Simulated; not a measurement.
# KDyS2, PBE: a self-consistent calculation at fixed positions

Program: an electronic-structure code (development build), plane waves with its own PAW datasets. The cell is a known structure type with other elements put in, then strained and with its atoms displaced. It was generated, and needn't be a real material.

## Input

Lengths are in Å, energies in eV and positions fractional. Keys for the starting density, mixing and convergence are left out.

```yaml
crystal:
  lattice:
    - [4.072921, -0.039599, -0.002138]
    - [-2.070754, 3.456477, -0.004436]
    - [-2.05174, 1.153915, 7.220973]
  atoms:
    - { symbol: K, position: [0.015738, 0.023951, 0.991057] }
    - { symbol: Dy, position: [0.510155, 0.535448, 0.503264] }
    - { symbol: S, position: [0.278328, 0.767645, 0.714023] }
    - { symbol: S, position: [0.782457, 0.229511, 0.282391] }
kpoints:
  mp_grid: { grid: [5, 5, 3], shift: [0.0, 0.5, 0.5] }
magnetization:
  spin_polarized: false
scf:
  occupations: { method: fermi_dirac }
  lower_state_search: "off"
hamiltonian:
  pseudopotentials: { kind: paw }
  xc: pbe
basis:
  ecutwfc: 420
```

## Result

- Free energy: -13950.4356 eV per cell, -3487.6089 eV per atom (its zero depends on the PAW datasets)
- Energy extrapolated to zero smearing: -13950.0496 eV per cell
- Valence electrons: 41
- k-points at the start of the run: 38
- Spin: not polarised

Electrons near each atom are the smooth valence density's integral over a sphere (radii in Å: K 1.40, Dy 1.40, S 1.32). The spheres may overlap, only waves up to 11 Å⁻¹ are summed, and the values aren't ionic charges.

| Atom | Electrons |
|---|---|
| K 1 | 7.90 |
| Dy 2 | 17.84 |
| S 3 | 5.38 |
| S 4 | 5.34 |

Long-wave Fourier components of the smooth valence density, as the integral over the cell of the density times exp(-iG·r), in electrons:

| h k l | d, Å | Re | Im |
|---|---|---|---|
| 0 0 1 | 7.222 | -12.4 | 0.78 |
| 0 0 2 | 3.611 | 13.6 | -0.07 |
| 1 -1 -1 | 3.488 | -7.36 | -2.63 |
| 1 0 0 | 3.428 | -7.99 | 0.28 |
| 0 1 0 | 3.395 | -6.96 | 2.20 |
| 1 -1 0 | 3.361 | 12.7 | 3.74 |
| 1 0 -1 | 3.310 | 12.9 | -0.18 |
| 0 1 1 | 3.272 | 12.3 | -3.88 |
| 1 -1 -2 | 2.959 | 22.1 | 1.05 |
| 1 0 1 | 2.921 | 22.2 | -2.16 |
| 0 1 -1 | 2.906 | 21.7 | -3.48 |
| 1 -1 1 | 2.740 | -5.57 | -1.46 |
| 1 0 -2 | 2.714 | -5.47 | -1.08 |
| 0 1 2 | 2.688 | -5.36 | 2.92 |

This state isn't known to be the ground state. Spin polarisation was switched off, and a magnetic state may lie much lower.
